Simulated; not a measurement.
# BaTe2NiO5, PBE: a self-consistent calculation at fixed positions

Program: an electronic-structure code (development build), plane waves with its own PAW datasets. The cell is a known structure type with other elements put in, then strained and with its atoms displaced. It was generated, and needn't be a real material.

## Input

Lengths are in Å, energies in eV and positions fractional. Keys for the starting density, mixing and convergence are left out.

```yaml
crystal:
  lattice:
    - [-0.051694, 5.978875, 0.031993]
    - [3.980225, -0.033922, -0.098466]
    - [2.109408, 2.941529, -5.780583]
  atoms:
    - { symbol: Ba, position: [0.491274, 0.493882, 0.006896] }
    - { symbol: Te, position: [0.198635, 0.699063, 0.592146] }
    - { symbol: Te, position: [0.788303, 0.301177, 0.415744] }
    - { symbol: Ni, position: [0.010116, 0.995401, 0.998178] }
    - { symbol: O, position: [0.384649, 0.137482, 0.695472] }
    - { symbol: O, position: [0.900714, 0.145702, 0.705135] }
    - { symbol: O, position: [0.60195, 0.837355, 0.305132] }
    - { symbol: O, position: [0.095019, 0.85348, 0.298529] }
    - { symbol: O, position: [0.006063, 0.481049, 0.9986] }
kpoints:
  mp_grid: { grid: [4, 5, 3], shift: [0.0, 0.0, 0.0] }
magnetization:
  spin_polarized: false
scf:
  occupations: { method: fermi_dirac }
  lower_state_search: "off"
hamiltonian:
  pseudopotentials: { kind: paw }
  xc: pbe
basis:
  ecutwfc: 420
```

## Result

- Free energy: -28581.5776 eV per cell, -3175.7308 eV per atom (its zero depends on the PAW datasets)
- Energy extrapolated to zero smearing: -28581.4998 eV per cell
- Valence electrons: 90
- k-points at the start of the run: 31
- Spin: not polarised

Electrons near each atom are the smooth valence density's integral over a sphere (radii in Å: Ba 1.40, Te 1.40, Ni 1.38, O 0.95). The spheres may overlap, only waves up to 11 Å⁻¹ are summed, and the values aren't ionic charges.

| Atom | Electrons |
|---|---|
| Ba 1 | 7.33 |
| Te 2 | 13.81 |
| Te 3 | 13.79 |
| Ni 4 | 17.65 |
| O 5 | 5.53 |
| O 6 | 5.52 |
| O 7 | 5.51 |
| O 8 | 5.53 |
| O 9 | 5.63 |

Long-wave Fourier components of the smooth valence density, as its integral over the cell times exp(-iG·r), in electrons:

| h k l | d, Å | Re | Im |
|---|---|---|---|
| 0 0 1 | 5.742 | -0.51 | 0.52 |
| 1 0 0 | 5.325 | 22.7 | -1.54 |
| 1 0 1 | 5.281 | 22.8 | -0.61 |
| 0 1 1 | 3.817 | 11.5 | 0.49 |
| 0 1 0 | 3.701 | 10.2 | 0.15 |
| 1 -1 0 | 3.337 | -5.65 | -1.34 |
| 1 1 1 | 3.285 | -5.59 | -0.77 |
| 1 0 -1 | 3.239 | 0.02 | -2.69 |
| 1 0 2 | 3.209 | -1.17 | -0.32 |
| 2 0 1 | 2.989 | 21.9 | -1.45 |
| 1 -1 -1 | 2.946 | 28.0 | 1.06 |
| 1 1 2 | 2.896 | 27.4 | 0.28 |
| 0 0 2 | 2.871 | 14.8 | -0.09 |
| 0 1 2 | 2.829 | 1.89 | -0.83 |

This state isn't known to be the ground state.
